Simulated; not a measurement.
# SnLi2, PBE: a self-consistent calculation at fixed positions

Program: an electronic-structure code (development build), plane waves with its own PAW datasets. The cell is a known structure type with other elements put in, then strained and with its atoms displaced. It was generated, and needn't be a real material.

## Input

Lengths are in Å, energies in eV and positions fractional. Keys for the starting density, mixing and convergence are left out.

```yaml
crystal:
  lattice:
    - [-0.039675, 3.202867, 3.277246]
    - [3.061933, 0.05473, 3.182841]
    - [3.115573, 3.162103, 0.001089]
  atoms:
    - { symbol: Sn, position: [0.015791, 0.009244, 0.979925] }
    - { symbol: Li, position: [0.283897, 0.214429, 0.289869] }
    - { symbol: Li, position: [0.692294, 0.76926, 0.75529] }
kpoints:
  mp_grid: { grid: [5, 5, 5], shift: [0.0, 0.0, 0.0] }
magnetization:
  spin_polarized: false
scf:
  occupations: { method: fermi_dirac }
  lower_state_search: "off"
hamiltonian:
  pseudopotentials: { kind: paw }
  xc: pbe
basis:
  ecutwfc: 420
```

## Result

- Free energy: -6433.5802 eV per cell, -2144.5267 eV per atom (its zero depends on the PAW datasets)
- Energy extrapolated to zero smearing: -6433.5498 eV per cell
- Valence electrons: 20
- k-points at the start of the run: 63
- Spin: not polarised

Electrons near each atom are the smooth valence density's integral over a sphere (radii in Å: Sn 1.40, Li 1.40). The spheres may overlap, only waves up to 11 Å⁻¹ are summed, and the values aren't ionic charges.

| Atom | Electrons |
|---|---|
| Sn 1 | 12.27 |
| Li 2 | 2.79 |
| Li 3 | 2.80 |

Long-wave Fourier components of the smooth valence density, as its integral over the cell times exp(-iG·r), in electrons:

| h k l | d, Å | Re | Im |
|---|---|---|---|
| 1 0 0 | 3.718 | 8.29 | -1.05 |
| 1 1 1 | 3.657 | 10.4 | -0.31 |
| 0 0 1 | 3.657 | 8.91 | 1.28 |
| 0 1 0 | 3.575 | 9.99 | -0.51 |
| 1 1 0 | 3.227 | 4.77 | -1.84 |
| 1 0 1 | 3.154 | 5.04 | 0.46 |
| 0 1 1 | 3.108 | 4.66 | 0.92 |
| 2 1 1 | 2.290 | 8.85 | -0.65 |
| 1 0 -1 | 2.272 | 8.88 | -0.69 |
| 0 1 -1 | 2.223 | 8.81 | -0.52 |
| 1 1 2 | 2.219 | 8.87 | 0.11 |
| 1 -1 0 | 2.208 | 8.67 | -0.19 |
| 1 2 1 | 2.206 | 9.07 | -0.42 |
| 2 1 0 | 1.967 | 5.99 | -1.06 |

This state isn't known to be the ground state.
